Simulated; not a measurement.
# Zn2N2BSb, r2SCAN: a self-consistent calculation at fixed positions

Program: an electronic-structure code (development build), plane waves with its own PAW datasets. The cell is a crystal's, with a point defect. It was generated, and needn't be a real material.

## Input

Lengths are in Å, energies in eV and positions fractional. Keys for the starting density, mixing and convergence are left out.

```yaml
crystal:
  lattice:
    - [-2.378079, -0.052796, 2.471609]
    - [2.495414, 0.025147, 2.588944]
    - [0.077943, 4.953253, -0.02765]
  atoms:
    - { symbol: Zn, position: [0.002964, 0.512474, 0.741314] }
    - { symbol: Zn, position: [0.494174, 0.01579, 0.248468] }
    - { symbol: "N", position: [0.002966, 0.498956, 0.252031] }
    - { symbol: "N", position: [0.502848, 0.017856, 0.749409] }
    - { symbol: B, position: [0.000512, 0.977968, 0.996126] }
    - { symbol: Sb, position: [0.502917, 0.494637, 0.495296] }
kpoints:
  mp_grid: { grid: [5, 5, 4], shift: [0.0, 0.5, 0.5] }
magnetization:
  spin_polarized: false
scf:
  occupations: { method: gaussian, width: 0.034 }
  lower_state_search: "off"
hamiltonian:
  pseudopotentials: { kind: paw }
  xc: r2scan
total_charge: 1
basis:
  ecutwfc: 500
```

## Result

- Free energy: -14075.0006 eV per cell, -2345.8334 eV per atom (its zero depends on the PAW datasets)
- Energy extrapolated to zero smearing: -14074.9996 eV per cell
- Valence electrons: 51
- k-points at the start of the run: 50
- Spin: not polarised

Electrons near each atom are the smooth valence density's integral over a sphere (radii in Å: Zn 1.40, N 1.02, B 1.15, Sb 1.40). The spheres may overlap, only waves up to 11 Å⁻¹ are summed, and the values aren't ionic charges.

| Atom | Electrons |
|---|---|
| Zn 1 | 12.30 |
| Zn 2 | 12.19 |
| N 3 | 4.72 |
| N 4 | 4.65 |
| B 5 | 2.53 |
| Sb 6 | 14.38 |

Long-wave Fourier components of the smooth valence density, as its integral over the cell times exp(-iG·r), in electrons:

| h k l | d, Å | Re | Im |
|---|---|---|---|
| 0 0 1 | 4.951 | -10.3 | -0.34 |
| 0 1 0 | 3.593 | -8.49 | -0.73 |
| 1 0 0 | 3.426 | -8.23 | -0.33 |
| 0 1 1 | 2.929 | 9.28 | -9.39 |
| 0 1 -1 | 2.887 | 11.5 | 10.1 |
| 1 0 -1 | 2.859 | 9.40 | -10.4 |
| 1 0 1 | 2.778 | 8.62 | 9.90 |
| 1 1 0 | 2.528 | -12.3 | 1.83 |
| 0 0 2 | 2.476 | -12.2 | -0.49 |
| 1 -1 0 | 2.434 | -12.1 | -2.18 |
| 1 1 -1 | 2.263 | -5.14 | 0.06 |
| 1 1 1 | 2.240 | -6.17 | -0.19 |
| 1 -1 -1 | 2.212 | -5.35 | 0.44 |
| 1 -1 1 | 2.157 | -5.66 | 0.06 |

This state isn't known to be the ground state.
